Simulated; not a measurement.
# Ba2Sb2Li2, r2SCAN: a self-consistent calculation at fixed positions

Program: an electronic-structure code (development build), plane waves with its own PAW datasets. The cell is strained, with displaced atoms. It was generated, and needn't be a real material.

## Input

Lengths are in Å, energies in eV and positions fractional. Keys for the starting density, mixing and convergence are left out.

```yaml
crystal:
  lattice:
    - [4.842874, 0.136409, -0.098457]
    - [-2.303304, 4.088523, -0.012948]
    - [-0.181188, -0.132123, 9.297324]
  atoms:
    - { symbol: Ba, position: [0.080619, 0.025605, 0.997203] }
    - { symbol: Ba, position: [0.023909, 0.034562, 0.461144] }
    - { symbol: Sb, position: [0.631533, 0.322913, 0.234589] }
    - { symbol: Sb, position: [0.363464, 0.637595, 0.742962] }
    - { symbol: Li, position: [0.364563, 0.743702, 0.281245] }
    - { symbol: Li, position: [0.637422, 0.296332, 0.7116] }
kpoints:
  mp_grid: { grid: [4, 4, 2], shift: [0.0, 0.0, 0.0] }
magnetization:
  spin_polarized: false
scf:
  occupations: { method: fermi_dirac }
  lower_state_search: "off"
hamiltonian:
  pseudopotentials: { kind: paw }
  xc: r2scan
basis:
  ecutwfc: 500
```

## Result

- Free energy: -25343.2261 eV per cell, -4223.8710 eV per atom (its zero depends on the PAW datasets)
- Energy extrapolated to zero smearing: -25343.2244 eV per cell
- Valence electrons: 56
- k-points at the start of the run: 20
- Spin: not polarised

Electrons near each atom are the smooth valence density's integral over a sphere (radii in Å: Ba 1.40, Sb 1.40, Li 1.40). The spheres may overlap, only waves up to 11 Å⁻¹ are summed, and the values aren't ionic charges.

| Atom | Electrons |
|---|---|
| Ba 1 | 7.36 |
| Ba 2 | 7.37 |
| Sb 3 | 13.32 |
| Sb 4 | 13.21 |
| Li 5 | 2.79 |
| Li 6 | 2.71 |

Long-wave Fourier components of the smooth valence density, as the integral over the cell of the density times exp(-iG·r), in electrons:

| h k l | d, Å | Re | Im |
|---|---|---|---|
| 0 0 1 | 9.289 | -0.20 | -1.85 |
| 0 0 2 | 4.644 | -16.5 | -0.52 |
| 1 0 0 | 4.283 | -7.82 | -3.74 |
| 0 1 0 | 4.151 | -2.40 | -3.50 |
| 1 -1 0 | 4.080 | 1.89 | -1.17 |
| 1 0 -1 | 3.963 | -13.4 | 0.19 |
| 0 1 -1 | 3.829 | 14.3 | 2.85 |
| 1 0 1 | 3.820 | 12.5 | -1.42 |
| 1 -1 -1 | 3.762 | 17.3 | -4.75 |
| 0 1 1 | 3.751 | -13.6 | -4.71 |
| 1 -1 1 | 3.709 | -16.9 | -1.64 |
| 1 0 -2 | 3.227 | 19.3 | -5.85 |
| 0 1 -2 | 3.138 | 19.5 | -3.60 |
| 0 0 3 | 3.096 | 1.80 | -2.34 |

This state isn't known to be the ground state.
